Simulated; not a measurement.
# CuBa2, a composed functional: a self-consistent calculation at fixed positions

Program: an electronic-structure code (development build), plane waves with its own PAW datasets. The cell is a known structure type with other elements put in, at an estimated volume. It was generated, and needn't be a real material.

## Input

Lengths are in Å, energies in eV and positions fractional. Keys for the starting density, mixing and convergence are left out.

```yaml
crystal:
  lattice:
    - [0.0, 4.102654, 0.0]
    - [4.102654, 0.0, 0.0]
    - [2.051327, 2.051327, -7.29873]
  atoms:
    - { symbol: Cu, position: [0.0, 0.0, 0.0] }
    - { symbol: Ba, position: [0.37, 0.37, 0.26] }
    - { symbol: Ba, position: [0.63, 0.63, 0.74] }
kpoints:
  mp_grid: { grid: [3, 3, 2], shift: [0, 0, 0] }
magnetization:
  spin_polarized: false
scf:
  occupations: { method: fermi_dirac }
hamiltonian:
  pseudopotentials: { kind: paw }
  xc:
    exchange: pbe
    correlation: pbe
    exx: { coeff: 0.151, omega: 0.211 }
basis:
  ecutwfc: 420
```

## Result

The hybrid ran on the mesh above. Its free energy and density were then corrected to a 5×5×3 mesh, by adding the change that a PBE run showed between the two meshes.

- Free energy: -18529.3566 eV per cell, -6176.4522 eV per atom (its zero depends on the PAW datasets)
- Valence electrons: 39
- k-points at the start of the run: 8
- Spin: not polarised

Electrons near each atom are the smooth valence density's integral over a sphere (radii in Å: Cu 1.40, Ba 1.40). The spheres may overlap, only waves up to 11 Å⁻¹ are summed, and the values aren't ionic charges.

| Atom | Electrons |
|---|---|
| Cu 1 | 18.22 |
| Ba 2 | 7.33 |
| Ba 3 | 7.33 |

Long-wave Fourier components of the smooth valence density, as its integral over the cell times exp(-iG·r), in electrons:

| h k l | d, Å | Re | Im |
|---|---|---|---|
| 0 0 1 | 7.299 | 17.1 | 0.00 |
| 0 1 0 | 3.950 | 9.32 | 0.00 |
| 0 1 1 | 3.950 | 9.31 | 0.00 |
| 1 0 0 | 3.950 | 9.32 | 0.00 |
| 1 0 1 | 3.950 | 9.31 | 0.00 |
| 0 0 2 | 3.649 | 6.78 | 0.00 |
| 0 1 2 | 3.136 | 20.5 | 0.00 |
| 0 1 -1 | 3.136 | 20.5 | 0.00 |
| 1 0 2 | 3.136 | 20.5 | 0.00 |
| 1 0 -1 | 3.136 | 20.5 | 0.00 |
| 1 1 1 | 2.901 | 20.8 | 0.00 |
| 1 -1 0 | 2.901 | 20.8 | 0.00 |
| 1 1 0 | 2.696 | 13.4 | 0.00 |
| 1 1 2 | 2.696 | 13.4 | 0.00 |

This state isn't known to be the ground state.
